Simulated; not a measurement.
# LiMoP2O8, a composed functional: a self-consistent calculation at fixed positions

Program: an electronic-structure code (development build), plane waves with its own PAW datasets. The cell is a known structure type with other elements put in, at an estimated volume. It was generated, and needn't be a real material.

## Input

Lengths are in Å, energies in eV and positions fractional. Keys for the starting density, mixing and convergence are left out.

```yaml
crystal:
  lattice:
    - [3.844598, 2.470216, 0.0]
    - [3.844598, -2.470216, 0.0]
    - [0.609667, 0.0, -7.293864]
  atoms:
    - { symbol: Li, position: [0.0, 0.0, 0.0] }
    - { symbol: Mo, position: [0.0, 0.0, 0.5] }
    - { symbol: P, position: [0.6294, 0.6294, 0.7101] }
    - { symbol: P, position: [0.3706, 0.3706, 0.2899] }
    - { symbol: O, position: [0.2852, 0.7632, 0.6877] }
    - { symbol: O, position: [0.2368, 0.7148, 0.3123] }
    - { symbol: O, position: [0.7148, 0.2368, 0.3123] }
    - { symbol: O, position: [0.7632, 0.2852, 0.6877] }
    - { symbol: O, position: [0.7652, 0.7652, 0.5608] }
    - { symbol: O, position: [0.2348, 0.2348, 0.4392] }
    - { symbol: O, position: [0.6862, 0.6862, 0.8878] }
    - { symbol: O, position: [0.3138, 0.3138, 0.1122] }
kpoints:
  mp_grid: { grid: [4, 4, 3], shift: [0.0, 0.0, 0.5] }
magnetization:
  spin_polarized: false
scf:
  occupations: { method: fermi_dirac, width: 0.0259 }
  lower_state_search: "off"
hamiltonian:
  pseudopotentials: { kind: paw }
  xc: { exchange: { pbe: 0.64, slater: 0.36 }, correlation: vwn5 }
basis:
  ecutwfc: 420
```

## Result

- Free energy: -11206.6047 eV per cell, -933.8837 eV per atom (its zero depends on the PAW datasets)
- Energy extrapolated to zero smearing: -11206.5930 eV per cell
- Valence electrons: 75
- k-points at the start of the run: 17
- Spin: not polarised

Electrons near each atom are the smooth valence density's integral over a sphere (radii in Å: Li 1.40, Mo 1.40, P 1.39, O 0.95). The spheres may overlap, only waves up to 11 Å⁻¹ are summed, and the values aren't ionic charges.

| Atom | Electrons |
|---|---|
| Li 1 | 2.19 |
| Mo 2 | 14.21 |
| P 3 | 12.12 |
| P 4 | 12.12 |
| O 5 | 6.11 |
| O 6 | 6.11 |
| O 7 | 6.11 |
| O 8 | 6.11 |
| O 9 | 6.16 |
| O 10 | 6.16 |
| O 11 | 6.01 |
| O 12 | 6.01 |

Long-wave Fourier components of the smooth valence density, as its integral over the cell times exp(-iG·r), in electrons:

| h k l | d, Å | Re | Im |
|---|---|---|---|
| 0 0 1 | 7.294 | -22.1 | 0.00 |
| 0 1 0 | 4.152 | 3.57 | 0.00 |
| 1 0 0 | 4.152 | 3.57 | 0.00 |
| 1 1 0 | 3.831 | 13.1 | 0.00 |
| 0 1 1 | 3.681 | -22.8 | 0.00 |
| 1 0 1 | 3.681 | -22.8 | 0.00 |
| 0 0 2 | 3.647 | 1.68 | 0.00 |
| 0 1 -1 | 3.540 | 3.35 | 0.00 |
| 1 0 -1 | 3.540 | 3.35 | 0.00 |
| 1 1 1 | 3.514 | 3.09 | 0.00 |
| 1 1 -1 | 3.281 | -22.3 | 0.00 |
| 0 1 2 | 2.804 | 10.3 | 0.00 |
| 1 0 2 | 2.804 | 10.3 | 0.00 |
| 1 1 2 | 2.759 | -7.46 | 0.00 |

This state isn't known to be the ground state.
